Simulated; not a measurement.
# SbF6Na, r2SCAN: a self-consistent calculation at fixed positions

Program: an electronic-structure code (development build), plane waves with its own PAW datasets. The cell is strained, with displaced atoms. It was generated, and needn't be a real material.

## Input

Lengths are in Å, energies in eV and positions fractional. Keys for the starting density, mixing and convergence are left out.

```yaml
crystal:
  lattice:
    - [-0.038486, 4.115761, 4.221223]
    - [4.23096, -0.0173, 4.200036]
    - [4.203002, 4.066616, 0.010658]
  atoms:
    - { symbol: Sb, position: [0.985695, 0.01117, 0.977752] }
    - { symbol: F, position: [0.79468, 0.248009, 0.22129] }
    - { symbol: F, position: [0.208441, 0.776278, 0.230464] }
    - { symbol: F, position: [0.212174, 0.761286, 0.802202] }
    - { symbol: F, position: [0.780624, 0.217384, 0.779349] }
    - { symbol: F, position: [0.207454, 0.242056, 0.748113] }
    - { symbol: F, position: [0.769468, 0.792335, 0.200023] }
    - { symbol: Na, position: [0.472525, 0.483338, 0.532894] }
kpoints:
  mp_grid: { grid: [4, 4, 4], shift: [0.5, 0.5, 0.0] }
magnetization:
  spin_polarized: false
scf:
  occupations: { method: fermi_dirac }
  lower_state_search: "off"
hamiltonian:
  pseudopotentials: { kind: paw }
  xc: r2scan
basis:
  ecutwfc: 500
```

## Result

- Free energy: -12849.0804 eV per cell, -1606.1350 eV per atom (its zero depends on the PAW datasets)
- Energy extrapolated to zero smearing: -12849.0804 eV per cell
- Valence electrons: 66
- k-points at the start of the run: 32
- Spin: not polarised

Electrons near each atom are the smooth valence density's integral over a sphere (radii in Å: Sb 1.40, F 0.96, Na 1.40). The spheres may overlap, only waves up to 11 Å⁻¹ are summed, and the values aren't ionic charges.

| Atom | Electrons |
|---|---|
| Sb 1 | 15.04 |
| F 2 | 6.72 |
| F 3 | 6.75 |
| F 4 | 6.83 |
| F 5 | 6.96 |
| F 6 | 6.78 |
| F 7 | 6.81 |
| Na 8 | 8.32 |

Long-wave Fourier components of the smooth valence density, as its integral over the cell times exp(-iG·r), in electrons:

| h k l | d, Å | Re | Im |
|---|---|---|---|
| 1 0 0 | 4.868 | 12.5 | -0.14 |
| 0 1 0 | 4.835 | 8.59 | -1.74 |
| 1 1 1 | 4.808 | 9.05 | 1.42 |
| 0 0 1 | 4.791 | 10.8 | 3.00 |
| 0 1 1 | 4.236 | 31.0 | 1.77 |
| 1 1 0 | 4.205 | 30.6 | 2.71 |
| 1 0 1 | 4.099 | 30.5 | 3.78 |
| 1 0 -1 | 2.988 | 5.85 | 3.20 |
| 1 2 1 | 2.981 | 4.93 | 3.91 |
| 1 -1 0 | 2.970 | 5.33 | 3.55 |
| 2 1 1 | 2.947 | 5.41 | -0.40 |
| 0 1 -1 | 2.924 | 4.96 | 3.00 |
| 1 1 2 | 2.923 | 4.60 | 6.85 |
| 1 -1 -1 | 2.560 | 0.83 | -1.78 |

This state isn't known to be the ground state.
